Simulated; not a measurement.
# EuCd, PBE: a self-consistent calculation at fixed positions

Program: an electronic-structure code (development build), plane waves with its own PAW datasets. The cell is a known structure type with other elements put in, then strained and with its atoms displaced. It was generated, and needn't be a real material.

## Input

Lengths are in Å, energies in eV and positions fractional. Keys for the starting density, mixing and convergence are left out.

```yaml
crystal:
  lattice:
    - [3.99495, 0.049582, -0.046773]
    - [0.049582, 4.091918, -0.025621]
    - [-0.046773, -0.025621, 4.030089]
  atoms:
    - { symbol: Eu, position: [0.991706, 0.029897, 0.978941] }
    - { symbol: Cd, position: [0.505309, 0.505818, 0.484534] }
kpoints:
  mp_grid: { grid: [5, 5, 5], shift: [0.0, 0.5, 0.5] }
magnetization:
  spin_polarized: false
scf:
  occupations: { method: fermi_dirac }
  lower_state_search: "off"
hamiltonian:
  pseudopotentials: { kind: paw }
  xc: pbe
basis:
  ecutwfc: 420
```

## Result

- Free energy: -17014.8403 eV per cell, -8507.4201 eV per atom (its zero depends on the PAW datasets)
- Energy extrapolated to zero smearing: -17014.3917 eV per cell
- Valence electrons: 37
- k-points at the start of the run: 63
- Spin: not polarised

Electrons near each atom are the smooth valence density's integral over a sphere (radii in Å: Eu 1.40, Cd 1.40). The spheres may overlap, only waves up to 11 Å⁻¹ are summed, and the values aren't ionic charges.

| Atom | Electrons |
|---|---|
| Eu 1 | 14.66 |
| Cd 2 | 18.70 |

Long-wave Fourier components of the smooth valence density, as its integral over the cell times exp(-iG·r), in electrons:

| h k l | d, Å | Re | Im |
|---|---|---|---|
| 0 1 0 | 4.091 | -4.14 | -1.67 |
| 0 0 1 | 4.029 | -3.98 | 0.03 |
| 1 0 0 | 3.993 | -3.96 | 1.15 |
| 1 1 0 | 2.893 | 22.3 | -2.18 |
| 0 1 -1 | 2.888 | 21.8 | -4.67 |
| 1 0 -1 | 2.869 | 22.1 | -2.44 |
| 0 1 1 | 2.853 | 22.1 | 0.28 |
| 1 -1 0 | 2.823 | 21.7 | 2.20 |
| 1 0 1 | 2.804 | 21.7 | 2.47 |
| 1 1 -1 | 2.379 | -3.52 | -0.19 |
| 1 1 1 | 2.322 | -3.36 | -0.32 |
| 1 -1 -1 | 2.321 | -3.36 | 1.82 |
| 1 -1 1 | 2.304 | -3.81 | 1.61 |
| 0 2 0 | 2.045 | 15.2 | -2.96 |

This state isn't known to be the ground state.
